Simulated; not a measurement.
# Ca2In4P4, a composed functional: a self-consistent calculation at fixed positions

Program: an electronic-structure code (development build), plane waves with its own PAW datasets. The cell is strained, with displaced atoms. It was generated, and needn't be a real material.

## Input

Lengths are in Å, energies in eV and positions fractional. Keys for the starting density, mixing and convergence are left out.

```yaml
crystal:
  lattice:
    - [1.899605, 3.382341, 0.058343]
    - [-1.913838, 3.390559, -0.003113]
    - [0.265992, 0.138015, 17.261313]
  atoms:
    - { symbol: Ca, position: [0.969249, 0.013271, 0.498508] }
    - { symbol: Ca, position: [0.946238, 0.077706, 0.972213] }
    - { symbol: In, position: [0.585818, 0.666428, 0.329124] }
    - { symbol: In, position: [0.265815, 0.390005, 0.839475] }
    - { symbol: In, position: [0.52883, 0.765423, 0.177722] }
    - { symbol: In, position: [0.286361, 0.362222, 0.681227] }
    - { symbol: P, position: [0.312607, 0.40397, 0.411241] }
    - { symbol: P, position: [0.681316, 0.602974, 0.896121] }
    - { symbol: P, position: [0.291393, 0.312075, 0.114298] }
    - { symbol: P, position: [0.664259, 0.716589, 0.614464] }
kpoints:
  mp_grid: { grid: [3, 3, 1], shift: [0, 0, 0] }
magnetization:
  spin_polarized: false
scf:
  occupations: { method: fermi_dirac }
hamiltonian:
  pseudopotentials: { kind: paw }
  xc:
    exchange: hjs_pbesol
    correlation: pbesol
    exx: { coeff: 0.265, omega: 0.191 }
basis:
  ecutwfc: 420
```

## Result

The hybrid ran on the mesh above. Its free energy and density were then corrected to a 5×5×1 mesh, by adding the change that a PBEsol run showed between the two meshes.

- Free energy: -28788.3208 eV per cell, -2878.8321 eV per atom (its zero depends on the PAW datasets)
- Valence electrons: 92
- k-points at the start of the run: 5
- Spin: not polarised

Electrons near each atom are the smooth valence density's integral over a sphere (radii in Å: Ca 1.40, In 1.40, P 1.39). The spheres may overlap, only waves up to 11 Å⁻¹ are summed, and the values aren't ionic charges.

| Atom | Electrons |
|---|---|
| Ca 1 | 8.60 |
| Ca 2 | 8.79 |
| In 3 | 11.62 |
| In 4 | 11.91 |
| In 5 | 11.81 |
| In 6 | 11.67 |
| P 7 | 4.80 |
| P 8 | 5.24 |
| P 9 | 4.76 |
| P 10 | 4.72 |

Long-wave Fourier components of the smooth valence density, as the integral over the cell of the density times exp(-iG·r), in electrons:

| h k l | d, Å | Re | Im |
|---|---|---|---|
| 0 0 1 | 17.253 | 0.53 | 1.67 |
| 0 0 2 | 8.627 | -4.93 | 4.93 |
| 0 0 3 | 5.751 | -2.25 | 4.89 |
| 0 0 4 | 4.313 | -11.8 | 9.96 |
| 0 0 5 | 3.451 | -5.28 | 2.86 |
| 1 1 0 | 3.386 | -4.45 | -3.13 |
| 1 1 1 | 3.333 | -23.1 | -7.03 |
| 0 1 0 | 3.329 | -8.72 | 0.65 |
| 1 0 0 | 3.315 | -9.76 | -7.48 |
| 1 1 -1 | 3.312 | 19.9 | 3.31 |
| 0 1 -1 | 3.280 | -19.6 | 2.89 |
| 1 0 1 | 3.277 | 14.0 | 10.2 |
| 0 1 1 | 3.256 | 19.9 | -9.53 |
| 1 0 -1 | 3.235 | -13.4 | -12.5 |

This state isn't known to be the ground state.
